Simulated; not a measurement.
# Cu2Ga4Sn, LDA with spin-orbit coupling: a self-consistent calculation at fixed positions

Program: an electronic-structure code (development build), plane waves with its own PAW datasets. The cell is a crystal's, with a point defect. It was generated, and needn't be a real material.

## Input

Lengths are in Å, energies in eV and positions fractional. Keys for the starting density, mixing and convergence are left out.

```yaml
crystal:
  lattice:
    - [0.008918, 5.380867, -0.001675]
    - [5.410644, 0.008918, 0.008421]
    - [2.701356, 2.696568, -5.397435]
  atoms:
    - { symbol: Cu, position: [0.994988, 0.974645, 0.021589] }
    - { symbol: Cu, position: [0.767143, 0.267278, 0.489008] }
    - { symbol: Ga, position: [0.388072, 0.362763, 0.750169] }
    - { symbol: Ga, position: [0.651245, 0.119636, 0.248752] }
    - { symbol: Ga, position: [0.904196, 0.909767, 0.74197] }
    - { symbol: Ga, position: [0.088311, 0.648262, 0.239642] }
    - { symbol: Sn, position: [0.497849, 0.491951, 0.000558] }
kpoints:
  mp_grid: { grid: [4, 4, 4], shift: [0.0, 0.0, 0.0] }
magnetization:
  noncollinear: true
  spin_orbit: true
scf:
  occupations: { method: fermi_dirac, width: 0.0384 }
hamiltonian:
  pseudopotentials: { kind: paw_fr }
  xc: lda
basis:
  ecutwfc: 420
```

## Result

- Free energy: -33816.3234 eV per cell, -4830.9033 eV per atom (its zero depends on the PAW datasets)
- Energy extrapolated to zero smearing: -33816.3110 eV per cell
- Valence electrons: 104
- k-points at the start of the run: 36
- Spin: spinor wavefunctions, with every site's spin moment under 0.01 μB

Electrons near each atom are the smooth valence density's integral over a sphere (radii in Å: Cu 1.40, Ga 1.40, Sn 1.40). The spheres may overlap, only waves up to 11 Å⁻¹ are summed, and the values aren't ionic charges.

| Atom | Electrons |
|---|---|
| Cu 1 | 19.11 |
| Cu 2 | 18.80 |
| Ga 3 | 12.15 |
| Ga 4 | 12.16 |
| Ga 5 | 12.03 |
| Ga 6 | 12.51 |
| Sn 7 | 12.65 |

Long-wave Fourier components of the smooth valence density, as its integral over the cell times exp(-iG·r), in electrons:

| h k l | d, Å | Re | Im |
|---|---|---|---|
| 0 0 1 | 5.401 | 11.7 | -3.58 |
| 0 1 0 | 4.844 | 7.51 | -15.9 |
| 0 1 1 | 4.832 | 9.56 | 17.7 |
| 1 0 1 | 4.817 | 9.37 | -21.8 |
| 1 0 0 | 4.815 | 11.4 | 19.6 |
| 1 1 1 | 3.822 | 10.4 | 7.65 |
| 1 -1 0 | 3.809 | 10.5 | -5.41 |
| 1 1 0 | 3.122 | 41.5 | 36.3 |
| 1 1 2 | 3.117 | 36.0 | -38.0 |
| 1 -1 1 | 3.117 | 35.9 | 32.5 |
| 1 -1 -1 | 3.109 | 37.2 | -37.3 |
| 0 1 -1 | 3.002 | 4.55 | 17.8 |
| 1 0 2 | 2.993 | 2.66 | 7.46 |
| 0 1 2 | 2.993 | 5.10 | -15.7 |

This state isn't known to be the ground state.
